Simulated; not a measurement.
# Ba3P3Na2, a composed functional: a self-consistent calculation at fixed positions

Program: an electronic-structure code (development build), plane waves with its own PAW datasets. The cell is a crystal's, with a point defect. It was generated, and needn't be a real material.

## Input

Lengths are in Å, energies in eV and positions fractional. Keys for the starting density, mixing and convergence are left out.

```yaml
crystal:
  lattice:
    - [3.801691, 6.714553, -0.03403]
    - [-3.887432, 6.764055, -0.062186]
    - [0.016582, -0.032714, 4.620926]
  atoms:
    - { symbol: Ba, position: [0.605347, 0.397268, 0.486231] }
    - { symbol: Ba, position: [0.405773, 0.002969, 0.536276] }
    - { symbol: Ba, position: [0.989872, 0.574938, 0.538439] }
    - { symbol: P, position: [0.334023, 0.33486, 0.05633] }
    - { symbol: P, position: [0.655233, 0.671295, 0.956145] }
    - { symbol: Na, position: [0.78286, 0.967214, 0.970633] }
    - { symbol: Na, position: [0.014747, 0.22956, 0.99862] }
    - { symbol: P, position: [0.019163, 0.974557, 0.479764] }
kpoints:
  mp_grid: { grid: [3, 3, 4], shift: [0.5, 0.0, 0.0] }
magnetization:
  spin_polarized: false
scf:
  occupations: { method: fermi_dirac, width: 0.1484 }
  lower_state_search: "off"
hamiltonian:
  pseudopotentials: { kind: paw }
  xc: { exchange: b88, correlation: lyp }
basis:
  ecutwfc: 420
```

## Result

- Free energy: -23168.6890 eV per cell, -2896.0861 eV per atom (its zero depends on the PAW datasets)
- Energy extrapolated to zero smearing: -23168.5055 eV per cell
- Valence electrons: 63
- k-points at the start of the run: 19
- Spin: not polarised

Electrons near each atom are the smooth valence density's integral over a sphere (radii in Å: Ba 1.40, P 1.39, Na 1.40). The spheres may overlap, only waves up to 11 Å⁻¹ are summed, and the values aren't ionic charges.

| Atom | Electrons |
|---|---|
| Ba 1 | 7.40 |
| Ba 2 | 7.42 |
| Ba 3 | 7.42 |
| P 4 | 4.39 |
| P 5 | 4.44 |
| Na 6 | 8.34 |
| Na 7 | 8.34 |
| P 8 | 4.33 |

Long-wave Fourier components of the smooth valence density, as its integral over the cell times exp(-iG·r), in electrons:

| h k l | d, Å | Re | Im |
|---|---|---|---|
| 1 1 0 | 6.738 | -5.34 | -1.14 |
| 0 1 0 | 6.715 | 3.81 | -6.96 |
| 1 0 0 | 6.642 | 4.78 | 7.50 |
| 0 0 1 | 4.620 | 0.74 | 3.03 |
| 1 2 0 | 3.900 | -4.96 | -2.99 |
| 2 1 0 | 3.857 | -5.37 | 3.65 |
| 1 -1 0 | 3.844 | 6.03 | 3.07 |
| 1 1 -1 | 3.836 | -2.19 | 3.17 |
| 0 1 -1 | 3.830 | 8.30 | -6.61 |
| 1 0 -1 | 3.794 | 8.13 | 5.29 |
| 1 0 1 | 3.792 | 3.97 | 6.54 |
| 1 1 1 | 3.786 | -1.18 | -2.20 |
| 0 1 1 | 3.783 | 3.31 | -3.65 |
| 2 2 0 | 3.369 | -5.25 | 0.25 |

This state isn't known to be the ground state.
